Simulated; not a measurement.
# Si2F8, PBE: a self-consistent calculation at fixed positions

Program: an electronic-structure code (development build), plane waves with its own PAW datasets. The cell is strained, with displaced atoms. It was generated, and needn't be a real material.

## Input

Lengths are in Å, energies in eV and positions fractional. Keys for the starting density, mixing and convergence are left out.

```yaml
crystal:
  lattice:
    - [-5.519397, 0.006072, 5.514683]
    - [2.765878, -2.765883, 2.760485]
    - [2.762268, 2.764733, 2.762946]
  atoms:
    - { symbol: Si, position: [0.014743, 0.992331, 0.007481] }
    - { symbol: Si, position: [0.495295, 0.507384, 0.479838] }
    - { symbol: F, position: [0.990847, 0.002997, 0.347748] }
    - { symbol: F, position: [0.48663, 0.519205, 0.833087] }
    - { symbol: F, position: [0.323152, 0.678766, 0.313181] }
    - { symbol: F, position: [0.821347, 0.15798, 0.846316] }
    - { symbol: F, position: [0.179754, 0.182014, 0.825] }
    - { symbol: F, position: [0.667219, 0.68114, 0.316431] }
    - { symbol: F, position: [0.003396, 0.651989, 0.006741] }
    - { symbol: F, position: [0.499736, 0.136831, 0.526043] }
kpoints:
  mp_grid: { grid: [3, 4, 4], shift: [0.5, 0.0, 0.0] }
magnetization:
  spin_polarized: false
scf:
  occupations: { method: fermi_dirac }
  lower_state_search: "off"
hamiltonian:
  pseudopotentials: { kind: paw }
  xc: pbe
basis:
  ecutwfc: 420
```

## Result

- Free energy: -7746.3055 eV per cell, -774.6305 eV per atom (its zero depends on the PAW datasets)
- Energy extrapolated to zero smearing: -7746.3055 eV per cell
- Valence electrons: 64
- k-points at the start of the run: 26
- Spin: not polarised

Electrons near each atom are the smooth valence density's integral over a sphere (radii in Å: Si 1.40, F 0.96). The spheres may overlap, only waves up to 11 Å⁻¹ are summed, and the values aren't ionic charges.

| Atom | Electrons |
|---|---|
| Si 1 | 6.34 |
| Si 2 | 6.30 |
| F 3 | 6.74 |
| F 4 | 6.72 |
| F 5 | 6.75 |
| F 6 | 6.69 |
| F 7 | 6.74 |
| F 8 | 6.74 |
| F 9 | 6.75 |
| F 10 | 6.70 |

Long-wave Fourier components of the smooth valence density, as its integral over the cell times exp(-iG·r), in electrons:

| h k l | d, Å | Re | Im |
|---|---|---|---|
| 1 0 0 | 7.802 | -0.56 | -0.83 |
| 0 1 0 | 4.515 | 1.23 | 1.54 |
| 0 0 1 | 4.514 | 1.08 | 0.05 |
| 1 -1 0 | 3.911 | 12.5 | 2.75 |
| 1 0 1 | 3.908 | 14.2 | -1.69 |
| 0 1 1 | 3.907 | 13.4 | 0.58 |
| 1 0 -1 | 3.906 | 12.4 | 1.60 |
| 1 1 0 | 3.905 | 12.3 | 0.70 |
| 2 0 0 | 3.901 | 12.6 | 1.00 |
| 1 -1 -1 | 3.495 | -0.64 | 0.44 |
| 1 1 1 | 3.493 | -0.46 | -0.67 |
| 2 -1 0 | 2.954 | -0.43 | -1.08 |
| 2 0 1 | 2.953 | -1.84 | 0.84 |
| 2 0 -1 | 2.950 | -1.12 | -0.02 |

This state isn't known to be the ground state.
